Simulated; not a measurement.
# Ni2As2Pt2, PBE +U: a self-consistent calculation at fixed positions

Program: an electronic-structure code (development build), plane waves with its own PAW datasets. The cell is a known structure type with other elements put in, then strained and with its atoms displaced. It was generated, and needn't be a real material.

## Input

Lengths are in Å, energies in eV and positions fractional. Keys for the starting density, mixing and convergence are left out.

```yaml
crystal:
  lattice:
    - [3.767841, 0.000222, -0.010522]
    - [0.000222, 3.78324, -0.019381]
    - [-0.01657, -0.030522, 5.927426]
  atoms:
    - { symbol: Ni, position: [0.026796, 0.043632, 0.019214], spin: 2, spin_axis: [-0.83677, 0.30545, -0.45445] }
    - { symbol: Ni, position: [0.494546, 0.444239, 0.035372], spin: 2, spin_axis: [-0.53753, -0.54748, 0.64135] }
    - { symbol: As, position: [0.51808, 0.949142, 0.640804] }
    - { symbol: As, position: [0.934589, 0.456981, 0.33381] }
    - { symbol: Pt, position: [0.467563, 0.995979, 0.230492] }
    - { symbol: Pt, position: [0.000679, 0.47351, 0.735809] }
kpoints:
  mp_grid: { grid: [5, 5, 3], shift: [0.0, 0.5, 0.5] }
magnetization:
  noncollinear: true
  spin_orbit: false
scf:
  occupations: { method: fermi_dirac, width: 0.0109 }
hamiltonian:
  pseudopotentials: { kind: paw }
  xc: pbe
  hubbard:
    projectors: all-electron-ortho-atomic
    sites: [{ species: Ni, l: d, u_eff: 3.49 }]
basis:
  ecutwfc: 420
```

## Result

- Free energy: -46431.2845 eV per cell, -7738.5474 eV per atom (its zero depends on the PAW datasets)
- Energy extrapolated to zero smearing: -46431.2834 eV per cell
- Valence electrons: 102
- k-points at the start of the run: 75
- Spin: spinor wavefunctions, with every site's spin moment under 0.01 μB

Electrons near each atom are the smooth valence density's integral over a sphere (radii in Å: Ni 1.38, As 1.40, Pt 1.40). The spheres may overlap, only waves up to 11 Å⁻¹ are summed, and the values aren't ionic charges.

| Atom | Electrons |
|---|---|
| Ni 1 | 18.63 |
| Ni 2 | 18.67 |
| As 3 | 14.07 |
| As 4 | 14.30 |
| Pt 5 | 17.84 |
| Pt 6 | 17.21 |

Eigenvalues of the Hubbard occupation matrices (spin and orbital together):

- Ni 1 3d: 0.85 0.85 0.88 0.88 0.91 0.91 0.93 0.93 0.95 0.95
- Ni 2 3d: 0.83 0.83 0.88 0.88 0.91 0.91 0.93 0.93 0.96 0.96

Long-wave Fourier components of the smooth valence density, as its integral over the cell times exp(-iG·r), in electrons:

| h k l | d, Å | Re | Im |
|---|---|---|---|
| 0 0 1 | 5.927 | 18.2 | -6.80 |
| 0 1 0 | 3.783 | 0.34 | -10.5 |
| 1 0 0 | 3.768 | -0.79 | 0.11 |
| 0 1 -1 | 3.204 | 6.03 | -3.90 |
| 1 0 -1 | 3.188 | -0.62 | -13.7 |
| 0 1 1 | 3.174 | -2.53 | -14.0 |
| 1 0 1 | 3.172 | -0.55 | 1.82 |
| 0 0 2 | 2.964 | -2.35 | -14.8 |
| 1 1 0 | 2.670 | -11.5 | -12.1 |
| 1 -1 0 | 2.670 | -11.4 | -0.18 |
| 1 1 -1 | 2.445 | 33.9 | 7.66 |
| 1 -1 1 | 2.437 | 24.8 | -7.14 |
| 1 -1 -1 | 2.431 | 39.6 | -1.67 |
| 1 1 1 | 2.424 | 26.8 | -1.70 |

This state isn't known to be the ground state.
